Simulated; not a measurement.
# NbF6Ba2Tb, PBE +U: a self-consistent calculation at fixed positions

Program: an electronic-structure code (development build), plane waves with its own PAW datasets. The cell is a known structure type with other elements put in, then strained and with its atoms displaced. It was generated, and needn't be a real material.

## Input

Lengths are in Å, energies in eV and positions fractional. Keys for the starting density, mixing and convergence are left out.

```yaml
crystal:
  lattice:
    - [0.02148, 6.134752, -0.012031]
    - [6.136187, 0.02148, 0.001421]
    - [3.077826, 3.086642, -4.361056]
  atoms:
    - { symbol: Nb, position: [0.49513, 0.503026, 0.99349], spin: 1.0 }
    - { symbol: F, position: [0.280224, 0.241359, 0.010256] }
    - { symbol: F, position: [0.241055, 0.69678, 0.005306] }
    - { symbol: F, position: [0.697846, 0.736343, 0.026455] }
    - { symbol: F, position: [0.764777, 0.286534, 0.997698] }
    - { symbol: Ba, position: [0.751501, 0.25779, 0.492736] }
    - { symbol: Ba, position: [0.249082, 0.75315, 0.497874] }
    - { symbol: F, position: [0.26628, 0.244648, 0.487561] }
    - { symbol: F, position: [0.745082, 0.726532, 0.500343] }
    - { symbol: Tb, position: [0.980594, 0.997897, 0.024232], spin: 6.0 }
kpoints:
  mp_grid: { grid: [4, 4, 4], shift: [0.0, 0.0, 0.5] }
magnetization:
  spin_polarized: true
scf:
  occupations: { method: fermi_dirac }
hamiltonian:
  pseudopotentials: { kind: paw }
  xc: pbe
  hubbard:
    sites: [{ species: Tb, l: f, u_eff: 6.64 }]
    projectors: all-electron-ortho-atomic
basis:
  ecutwfc: 420
```

## Result

- Free energy: -31250.8707 eV per cell, -3125.0871 eV per atom (its zero depends on the PAW datasets)
- Energy extrapolated to zero smearing: -31250.7777 eV per cell
- Valence electrons: 94
- k-points at the start of the run: 32
- Spin: collinear
- Total spin moment of the cell: about 8.8 μB

Electrons near each atom are the smooth valence density's integral over a sphere (radii in Å: Nb 1.40, F 0.96, Ba 1.40, Tb 1.40). The spheres may overlap, only waves up to 11 Å⁻¹ are summed, and the values aren't ionic charges. The spin moments are the program's own, from other spheres that don't overlap.

| Atom | Electrons | Spin moment, μB |
|---|---|---|
| Nb 1 | 11.92 | 1.08 |
| F 2 | 6.77 | 0.05 |
| F 3 | 6.78 | 0.06 |
| F 4 | 6.75 | 0.05 |
| F 5 | 6.76 | 0.04 |
| Ba 6 | 7.42 | 0.11 |
| Ba 7 | 7.42 | 0.11 |
| F 8 | 6.72 | 0.03 |
| F 9 | 6.77 | 0.04 |
| Tb 10 | 17.26 | 4.83 |

Eigenvalues of the Hubbard occupation matrices (spin up; spin down):

- Tb 10 4f: 0.99 1.00 1.00 1.00 1.00 1.00 1.00; 0.00 0.00 0.00 0.01 0.01 0.98 0.98

Long-wave Fourier components of the smooth valence density, as its integral over the cell times exp(-iG·r), in electrons:

| h k l | d, Å | Re | Im |
|---|---|---|---|
| 1 0 1 | 5.025 | 3.92 | -1.08 |
| 0 1 0 | 5.018 | 0.81 | 0.15 |
| 0 1 1 | 5.015 | 2.67 | -2.50 |
| 1 0 0 | 5.006 | 2.28 | 1.39 |
| 0 0 1 | 4.356 | 24.7 | -4.20 |
| 1 1 1 | 4.354 | 24.6 | 1.46 |
| 1 -1 0 | 4.323 | 24.8 | 0.96 |
| 1 1 2 | 3.083 | 14.9 | -1.48 |
| 1 1 0 | 3.075 | 15.0 | -0.28 |
| 1 -1 1 | 3.073 | 15.2 | 1.15 |
| 0 2 1 | 3.068 | 16.3 | -0.57 |
| 2 0 1 | 3.067 | 16.2 | 1.91 |
| 1 -1 -1 | 3.064 | 14.5 | 6.85 |
| 1 0 2 | 2.629 | 3.33 | -2.36 |

This state isn't known to be the ground state. An open f shell has many self-consistent states, and a run often ends in a higher one.
